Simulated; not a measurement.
# Os2N4, PBE with spin-orbit coupling: a self-consistent calculation at fixed positions

Program: an electronic-structure code (development build), plane waves with its own PAW datasets. The cell is a known structure type with other elements put in, at an estimated volume. It was generated, and needn't be a real material.

## Input

Lengths are in Å, energies in eV and positions fractional. Keys for the starting density, mixing and convergence are left out.

```yaml
crystal:
  lattice:
    - [4.585398, 0.0, 0.0]
    - [0.0, 4.585398, 0.0]
    - [0.0, 0.0, 3.161084]
  atoms:
    - { symbol: Os, position: [0.0, 0.0, 0.0], spin: 2, spin_axis: [0.0, 0.0, 1.0] }
    - { symbol: Os, position: [0.5, 0.5, 0.5], spin: 2, spin_axis: [0.0, 0.0, 1.0] }
    - { symbol: "N", position: [0.31, 0.31, 0.0] }
    - { symbol: "N", position: [0.19, 0.81, 0.5] }
    - { symbol: "N", position: [0.69, 0.69, 0.0] }
    - { symbol: "N", position: [0.81, 0.19, 0.5] }
kpoints:
  mp_grid: { grid: [4, 4, 6], shift: [0.5, 0.5, 0.0] }
magnetization:
  noncollinear: true
  spin_orbit: true
scf:
  occupations: { method: methfessel_paxton, width: 0.0627 }
hamiltonian:
  pseudopotentials: { kind: paw_fr }
  xc: pbe
basis:
  ecutwfc: 420
```

## Result

- Free energy: -24358.9850 eV per cell, -4059.8308 eV per atom (its zero depends on the PAW datasets)
- Energy extrapolated to zero smearing: -24358.9850 eV per cell
- Valence electrons: 52
- k-points at the start of the run: 12
- Spin: spinor wavefunctions
- Total spin moment of the cell: about (0.0, 0.0, 1.0) μB

Electrons near each atom are the smooth valence density's integral over a sphere (radii in Å: Os 1.40, N 1.02). The spheres may overlap, only waves up to 11 Å⁻¹ are summed, and the values aren't ionic charges. The spin moments are the program's own, under a smooth weight round each atom that overlaps its neighbours', so an atom can show some of a neighbour's spin and they needn't add up to the total.

| Atom | Electrons | Spin moment (x, y, z), μB |
|---|---|---|
| Os 1 | 15.47 | 0.00, 0.00, 0.18 |
| Os 2 | 15.47 | 0.00, 0.00, 0.18 |
| N 3 | 4.95 | 0.00, 0.00, 0.16 |
| N 4 | 4.95 | 0.00, 0.00, 0.16 |
| N 5 | 4.95 | 0.00, 0.00, 0.16 |
| N 6 | 4.95 | 0.00, 0.00, 0.16 |

Long-wave Fourier components of the smooth valence density, as its integral over the cell times exp(-iG·r), in electrons:

| h k l | d, Å | Re | Im |
|---|---|---|---|
| 1 1 0 | 3.242 | 21.1 | 0.00 |
| 1 -1 0 | 3.242 | 21.1 | 0.00 |
| 0 1 1 | 2.603 | 10.9 | 0.00 |
| 0 1 -1 | 2.603 | 10.9 | 0.00 |
| 1 0 1 | 2.603 | 10.9 | 0.00 |
| 1 0 -1 | 2.603 | 10.9 | 0.00 |
| 0 2 0 | 2.293 | 5.44 | 0.00 |
| 2 0 0 | 2.293 | 5.44 | 0.00 |
| 1 1 1 | 2.263 | -8.51 | 0.00 |
| 1 1 -1 | 2.263 | -8.51 | 0.00 |
| 1 -1 1 | 2.263 | 8.51 | 0.00 |
| 1 -1 -1 | 2.263 | 8.51 | 0.00 |
| 1 2 0 | 2.051 | 5.48 | 0.00 |
| 1 -2 0 | 2.051 | -5.48 | 0.00 |

This state isn't known to be the ground state.
